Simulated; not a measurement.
# Bi4Nd2Au2, PBE +U: a self-consistent calculation at fixed positions

Program: an electronic-structure code (development build), plane waves with its own PAW datasets. The cell matches entry 1561800 of the Crystallography Open Database, at 1.049 times its volume per atom.

## Input

Lengths are in Å, energies in eV and positions fractional. Keys for the starting density, mixing and convergence are left out.

```yaml
crystal:
  lattice:
    - [4.67648901, 0.0, 0.0]
    - [0.0, 4.67648901, 0.0]
    - [0.0, 0.0, 10.01858]
  atoms:
    - { symbol: Bi, position: [0.25, 0.25, 0.8174] }
    - { symbol: Bi, position: [0.75, 0.75, 0.1826] }
    - { symbol: Nd, position: [0.75, 0.75, 0.7617], spin: 3.0 }
    - { symbol: Nd, position: [0.25, 0.25, 0.2383], spin: -3.0 }
    - { symbol: Bi, position: [0.75, 0.25, 0.5] }
    - { symbol: Bi, position: [0.25, 0.75, 0.5] }
    - { symbol: Au, position: [0.75, 0.25, 0.0] }
    - { symbol: Au, position: [0.25, 0.75, 0.0] }
kpoints:
  mp_grid: { grid: [4, 4, 2], shift: [0.0, 0.0, 0.0] }
magnetization:
  spin_polarized: true
scf:
  occupations: { method: fermi_dirac }
hamiltonian:
  pseudopotentials: { kind: paw }
  xc: pbe
  hubbard:
    projectors: all-electron-ortho-atomic
    sites: [{ species: Nd, l: f, u_eff: 6.41 }]
basis:
  ecutwfc: 420
```

## Result

- Free energy: -90549.9737 eV per cell, -11318.7467 eV per atom (its zero depends on the PAW datasets)
- Energy extrapolated to zero smearing: -90549.9175 eV per cell
- Valence electrons: 126
- k-points at the start of the run: 20 (the crystal's symmetry wasn't imposed)
- Spin: collinear
- Total spin moment of the cell: about 0.0 μB

Electrons near each atom are the smooth valence density's integral over a sphere (radii in Å: Bi 1.40, Nd 1.40, Au 1.40). The spheres may overlap, only waves up to 11 Å⁻¹ are summed, and the values aren't ionic charges. The spin moments are the program's own, from other spheres that don't overlap.

| Atom | Electrons | Spin moment, μB |
|---|---|---|
| Bi 1 | 12.90 | -0.01 |
| Bi 2 | 12.90 | 0.01 |
| Nd 3 | 11.41 | 3.08 |
| Nd 4 | 11.41 | -3.08 |
| Bi 5 | 12.85 | 0.00 |
| Bi 6 | 12.85 | 0.00 |
| Au 7 | 17.83 | 0.00 |
| Au 8 | 17.83 | 0.00 |

Long-wave Fourier components of the smooth valence density, as its integral over the cell times exp(-iG·r), in electrons:

| h k l | d, Å | Re | Im |
|---|---|---|---|
| 0 0 1 | 10.019 | 21.6 | 0.00 |
| 0 0 2 | 5.009 | 19.4 | 0.00 |
| 0 1 1 | 4.238 | 1.16 | 0.00 |
| 0 1 -1 | 4.238 | -1.16 | 0.00 |
| 1 0 1 | 4.238 | 1.16 | 0.00 |
| 1 0 -1 | 4.238 | -1.16 | 0.00 |
| 0 1 2 | 3.418 | 11.2 | 0.00 |
| 0 1 -2 | 3.418 | -11.2 | 0.00 |
| 1 0 2 | 3.418 | 11.2 | 0.00 |
| 1 0 -2 | 3.418 | -11.2 | 0.00 |
| 0 0 3 | 3.340 | -12.0 | 0.00 |
| 1 1 0 | 3.307 | 11.0 | 0.00 |
| 1 -1 0 | 3.307 | -11.0 | 0.00 |
| 1 1 1 | 3.140 | 0.03 | 0.00 |

This state isn't known to be the ground state. An open f shell has many self-consistent states, and a run often ends in a higher one.
